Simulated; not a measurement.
# NCe3In, a composed functional: a self-consistent calculation at fixed positions

Program: an electronic-structure code (development build), plane waves with its own PAW datasets. The cell is a known structure type with other elements put in, at an estimated volume. It was generated, and needn't be a real material.

## Input

Lengths are in Å, energies in eV and positions fractional. Keys for the starting density, mixing and convergence are left out.

```yaml
crystal:
  lattice:
    - [4.999362, 0.0, 0.0]
    - [0.0, 4.999362, 0.0]
    - [0.0, 0.0, 4.999362]
  atoms:
    - { symbol: "N", position: [0.5, 0.5, 0.5] }
    - { symbol: Ce, position: [0.5, 0.5, 0.0], spin: 1.0 }
    - { symbol: Ce, position: [0.0, 0.5, 0.5], spin: 1.0 }
    - { symbol: Ce, position: [0.5, 0.0, 0.5], spin: 1.0 }
    - { symbol: In, position: [0.0, 0.0, 0.0] }
kpoints:
  mp_grid: { grid: [4, 4, 4], shift: [0, 0, 0] }
magnetization:
  spin_polarized: true
scf:
  occupations: { method: cold, width: 0.025 }
hamiltonian:
  pseudopotentials: { kind: paw }
  xc:
    exchange: pbe
    correlation: pbe
    exx: { coeff: 0.12, omega: 0.325 }
basis:
  ecutwfc: 420
```

## Result

- Free energy: -25719.2414 eV per cell, -5143.8483 eV per atom (its zero depends on the PAW datasets)
- Energy extrapolated to zero smearing: -25719.2412 eV per cell
- Valence electrons: 54
- k-points at the start of the run: 10
- Spin: collinear
- Total spin moment of the cell: about 3.2 μB

Electrons near each atom are the smooth valence density's integral over a sphere (radii in Å: N 1.02, Ce 1.40, In 1.40). The spheres may overlap, only waves up to 11 Å⁻¹ are summed, and the values aren't ionic charges. The spin moments are the program's own, from other spheres that don't overlap.

| Atom | Electrons | Spin moment, μB |
|---|---|---|
| N 1 | 4.86 | -0.06 |
| Ce 2 | 9.40 | 0.95 |
| Ce 3 | 9.39 | 0.91 |
| Ce 4 | 9.39 | 0.91 |
| In 5 | 11.51 | -0.04 |

Long-wave Fourier components of the smooth valence density, as its integral over the cell times exp(-iG·r), in electrons:

| h k l | d, Å | Re | Im |
|---|---|---|---|
| 0 0 1 | 4.999 | -2.11 | 0.00 |
| 0 1 0 | 4.999 | -2.12 | 0.00 |
| 1 0 0 | 4.999 | -2.12 | 0.00 |
| 0 1 1 | 3.535 | 6.75 | 0.00 |
| 0 1 -1 | 3.535 | 6.75 | 0.00 |
| 1 0 1 | 3.535 | 6.75 | 0.00 |
| 1 0 -1 | 3.535 | 6.75 | 0.00 |
| 1 1 0 | 3.535 | 6.76 | 0.00 |
| 1 -1 0 | 3.535 | 6.76 | 0.00 |
| 1 1 1 | 2.886 | 16.7 | 0.00 |
| 1 1 -1 | 2.886 | 16.7 | 0.00 |
| 1 -1 1 | 2.886 | 16.7 | 0.00 |
| 1 -1 -1 | 2.886 | 16.7 | 0.00 |
| 0 0 2 | 2.500 | 18.7 | 0.00 |

This state isn't known to be the ground state. An open f shell has many self-consistent states, and a run often ends in a higher one.
